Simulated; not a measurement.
# Nb3Mn3Ge3F, HSE06: a self-consistent calculation at fixed positions

Program: an electronic-structure code (development build), plane waves with its own PAW datasets. The cell is a crystal's, with a point defect. It was generated, and needn't be a real material.

## Input

Lengths are in Å, energies in eV and positions fractional. Keys for the starting density, mixing and convergence are left out.

```yaml
crystal:
  lattice:
    - [6.802563, 0.001925, 0.007914]
    - [-3.399614, 5.874445, -0.030441]
    - [0.004394, -0.016979, 3.777235]
  atoms:
    - { symbol: Nb, position: [0.611402, 0.005714, 0.494476] }
    - { symbol: Nb, position: [0.445536, 0.416582, 0.497323] }
    - { symbol: Nb, position: [0.012023, 0.601453, 0.511052] }
    - { symbol: Mn, position: [0.276596, 0.029184, 0.998887] }
    - { symbol: Mn, position: [0.724619, 0.726167, 0.975946] }
    - { symbol: Mn, position: [0.02226, 0.251873, 0.993722] }
    - { symbol: Ge, position: [0.337636, 0.666885, 0.950313] }
    - { symbol: Ge, position: [0.655672, 0.3405, 0.975357] }
    - { symbol: Ge, position: [0.999144, 0.00298, 0.517493] }
    - { symbol: F, position: [0.292838, 0.021811, 0.472826] }
kpoints:
  mp_grid: { grid: [2, 2, 3], shift: [0, 0, 0] }
magnetization:
  spin_polarized: false
scf:
  occupations: { method: gaussian, width: 0.1641 }
hamiltonian:
  pseudopotentials: { kind: paw }
  xc: hse06
basis:
  ecutwfc: 420
```

## Result

The hybrid ran on the mesh above. Its free energy and density were then corrected to a 3×3×5 mesh, by adding the change that a PBE run showed between the two meshes.

- Free energy: -39043.5805 eV per cell, -3904.3580 eV per atom (its zero depends on the PAW datasets)
- Valence electrons: 133
- k-points at the start of the run: 8
- Spin: not polarised

Electrons near each atom are the smooth valence density's integral over a sphere (radii in Å: Nb 1.40, Mn 1.40, Ge 1.40, F 0.96). The spheres may overlap, only waves up to 11 Å⁻¹ are summed, and the values aren't ionic charges.

| Atom | Electrons |
|---|---|
| Nb 1 | 11.11 |
| Nb 2 | 11.25 |
| Nb 3 | 11.04 |
| Mn 4 | 15.32 |
| Mn 5 | 14.65 |
| Mn 6 | 14.49 |
| Ge 7 | 13.33 |
| Ge 8 | 13.50 |
| Ge 9 | 13.52 |
| F 10 | 6.96 |

Long-wave Fourier components of the smooth valence density, as its integral over the cell times exp(-iG·r), in electrons:

| h k l | d, Å | Re | Im |
|---|---|---|---|
| 1 0 0 | 5.889 | -1.37 | -5.72 |
| 1 -1 0 | 5.886 | 9.22 | -7.55 |
| 0 1 0 | 5.875 | 9.76 | -2.78 |
| 0 0 1 | 3.777 | 15.0 | 7.80 |
| 2 -1 0 | 3.401 | 3.03 | 15.1 |
| 1 1 0 | 3.395 | 6.13 | -14.4 |
| 1 -2 0 | 3.393 | 11.2 | -7.93 |
| 0 1 -1 | 3.190 | -8.52 | 1.10 |
| 1 -1 1 | 3.188 | -3.06 | 5.43 |
| 1 0 -1 | 3.183 | -5.95 | 1.94 |
| 1 0 1 | 3.176 | -7.70 | 1.58 |
| 1 -1 -1 | 3.169 | 1.34 | 4.48 |
| 0 1 1 | 3.164 | -14.6 | -4.72 |
| 2 0 0 | 2.944 | 0.20 | -3.60 |

This state isn't known to be the ground state.
